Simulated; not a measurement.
# Ho3Ag3Ge3, LDA +U: a self-consistent calculation at fixed positions

Program: an electronic-structure code (development build), plane waves with its own PAW datasets. The cell matches entry 1509368 of the Crystallography Open Database, at 1.003 times its volume per atom.

## Input

Lengths are in Å, energies in eV and positions fractional. Keys for the starting density, mixing and convergence are left out.

```yaml
crystal:
  lattice:
    - [7.09301, 0.0, 0.0]
    - [-3.546505, 6.142728, 0.0]
    - [0.0, 0.0, 4.190423]
  atoms:
    - { symbol: Ho, position: [0.5828, 0.0, 0.0] }
    - { symbol: Ho, position: [0.4172, 0.4172, 0.0] }
    - { symbol: Ho, position: [0.0, 0.5828, 0.0] }
    - { symbol: Ag, position: [0.3333, 0.6667, 0.5] }
    - { symbol: Ag, position: [0.6667, 0.3333, 0.5] }
    - { symbol: Ag, position: [0.0, 0.0, 0.0] }
    - { symbol: Ge, position: [0.2459, 0.0, 0.5] }
    - { symbol: Ge, position: [0.7541, 0.7541, 0.5] }
    - { symbol: Ge, position: [0.0, 0.2459, 0.5] }
kpoints:
  mp_grid: { grid: [3, 3, 4], shift: [0.0, 0.0, 0.5] }
magnetization:
  spin_polarized: false
scf:
  occupations: { method: fermi_dirac, width: 0.1127 }
hamiltonian:
  pseudopotentials: { kind: paw }
  xc: lda
  hubbard:
    projectors: all-electron-ortho-atomic
    sites: [{ species: Ho, l: f, u_eff: 2.81 }]
basis:
  ecutwfc: 420
```

## Result

- Free energy: -68312.0956 eV per cell, -7590.2328 eV per atom (its zero depends on the PAW datasets)
- Energy extrapolated to zero smearing: -68311.7929 eV per cell
- Valence electrons: 162
- k-points at the start of the run: 18 (the crystal's symmetry wasn't imposed)
- Spin: not polarised

Electrons near each atom are the smooth valence density's integral over a sphere (radii in Å: Ho 1.40, Ag 1.40, Ge 1.40). The spheres may overlap, only waves up to 11 Å⁻¹ are summed, and the values aren't ionic charges.

| Atom | Electrons |
|---|---|
| Ho 1 | 19.02 |
| Ho 2 | 19.02 |
| Ho 3 | 19.01 |
| Ag 4 | 18.31 |
| Ag 5 | 18.31 |
| Ag 6 | 18.28 |
| Ge 7 | 12.94 |
| Ge 8 | 12.94 |
| Ge 9 | 12.94 |

Eigenvalues of the Hubbard occupation matrices (for one spin):

- Ho 1 4f: 0.02 0.36 0.99 0.99 0.99 0.99 1.00
- Ho 2 4f: 0.02 0.36 0.99 0.99 0.99 0.99 1.00
- Ho 3 4f: 0.02 0.36 0.99 0.99 0.99 0.99 1.00

Long-wave Fourier components of the smooth valence density, as its integral over the cell times exp(-iG·r), in electrons:

| h k l | d, Å | Re | Im |
|---|---|---|---|
| 0 1 0 | 6.143 | -0.35 | 0.00 |
| 1 0 0 | 6.143 | -0.35 | 0.00 |
| 1 -1 0 | 6.143 | -0.37 | 0.00 |
| 0 0 1 | 4.190 | -0.25 | 0.00 |
| 1 1 0 | 3.546 | 13.6 | 7.35 |
| 1 -2 0 | 3.546 | 13.6 | 7.35 |
| 2 -1 0 | 3.546 | 13.6 | -7.35 |
| 0 1 1 | 3.462 | 5.81 | 0.00 |
| 0 1 -1 | 3.462 | 5.81 | 0.00 |
| 1 0 1 | 3.462 | 5.81 | 0.00 |
| 1 0 -1 | 3.462 | 5.80 | 0.00 |
| 1 -1 1 | 3.462 | 5.83 | 0.00 |
| 1 -1 -1 | 3.462 | 5.83 | 0.00 |
| 0 2 0 | 3.071 | 17.9 | 0.00 |

This state isn't known to be the ground state.
